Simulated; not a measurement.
# Ca2Ni2N2, a composed functional: a self-consistent calculation at fixed positions

Program: an electronic-structure code (development build), plane waves with its own PAW datasets. The cell is strained, with displaced atoms. It was generated, and needn't be a real material.

## Input

Lengths are in Å, energies in eV and positions fractional. Keys for the starting density, mixing and convergence are left out.

```yaml
crystal:
  lattice:
    - [3.654673, -0.026393, -0.01066]
    - [-0.026393, 3.640139, -0.018848]
    - [-0.020867, -0.036894, 7.027238]
  atoms:
    - { symbol: Ca, position: [0.004137, 0.988784, 0.248309], spin: 0.0 }
    - { symbol: Ca, position: [0.994076, 0.004797, 0.753206], spin: 0.0 }
    - { symbol: Ni, position: [0.506309, 0.492419, 0.998462], spin: 2.0 }
    - { symbol: Ni, position: [0.505239, 0.491204, 0.489006], spin: 2.0 }
    - { symbol: "N", position: [0.999396, 0.492678, 0.994999], spin: 0.0 }
    - { symbol: "N", position: [0.501023, 0.009649, 0.49495], spin: 0.0 }
kpoints:
  mp_grid: { grid: [5, 5, 3], shift: [0, 0, 0] }
magnetization:
  spin_polarized: true
scf:
  occupations: { method: fermi_dirac }
hamiltonian:
  pseudopotentials: { kind: paw }
  xc: { exchange: pbe, correlation: pbe, exx: { coeff: 0.108 } }
basis:
  ecutwfc: 420
```

## Result

- Free energy: -16083.8539 eV per cell, -2680.6423 eV per atom (its zero depends on the PAW datasets)
- Energy extrapolated to zero smearing: -16083.8352 eV per cell
- Valence electrons: 66
- k-points at the start of the run: 38
- Spin: collinear
- Total spin moment of the cell: about 1.6 μB

Electrons near each atom are the smooth valence density's integral over a sphere (radii in Å: Ca 1.40, Ni 1.38, N 1.02). The spheres may overlap, only waves up to 11 Å⁻¹ are summed, and the values aren't ionic charges. The spin moments are the program's own, from other spheres that don't overlap.

| Atom | Electrons | Spin moment, μB |
|---|---|---|
| Ca 1 | 8.58 | 0.00 |
| Ca 2 | 8.57 | 0.00 |
| Ni 3 | 18.16 | 0.73 |
| Ni 4 | 18.22 | 0.46 |
| N 5 | 4.92 | 0.23 |
| N 6 | 4.91 | 0.13 |

Long-wave Fourier components of the smooth valence density, as its integral over the cell times exp(-iG·r), in electrons:

| h k l | d, Å | Re | Im |
|---|---|---|---|
| 0 0 1 | 7.027 | 0.31 | -1.02 |
| 1 0 0 | 3.654 | -16.5 | 1.19 |
| 0 1 0 | 3.640 | -16.5 | -1.69 |
| 0 0 2 | 3.513 | 23.9 | 2.90 |
| 1 0 -1 | 3.250 | 7.84 | -0.98 |
| 0 1 -1 | 3.246 | -7.70 | -0.45 |
| 1 0 1 | 3.234 | 7.11 | 1.16 |
| 0 1 1 | 3.218 | -6.55 | 0.78 |
| 1 -1 0 | 2.598 | 29.0 | -2.40 |
| 1 1 0 | 2.560 | 28.9 | 0.68 |
| 0 1 -2 | 2.541 | -34.4 | 0.09 |
| 1 0 -2 | 2.540 | -34.2 | 2.73 |
| 1 0 2 | 2.525 | -34.2 | -0.97 |
| 0 1 2 | 2.515 | -33.9 | -3.62 |

This state isn't known to be the ground state.
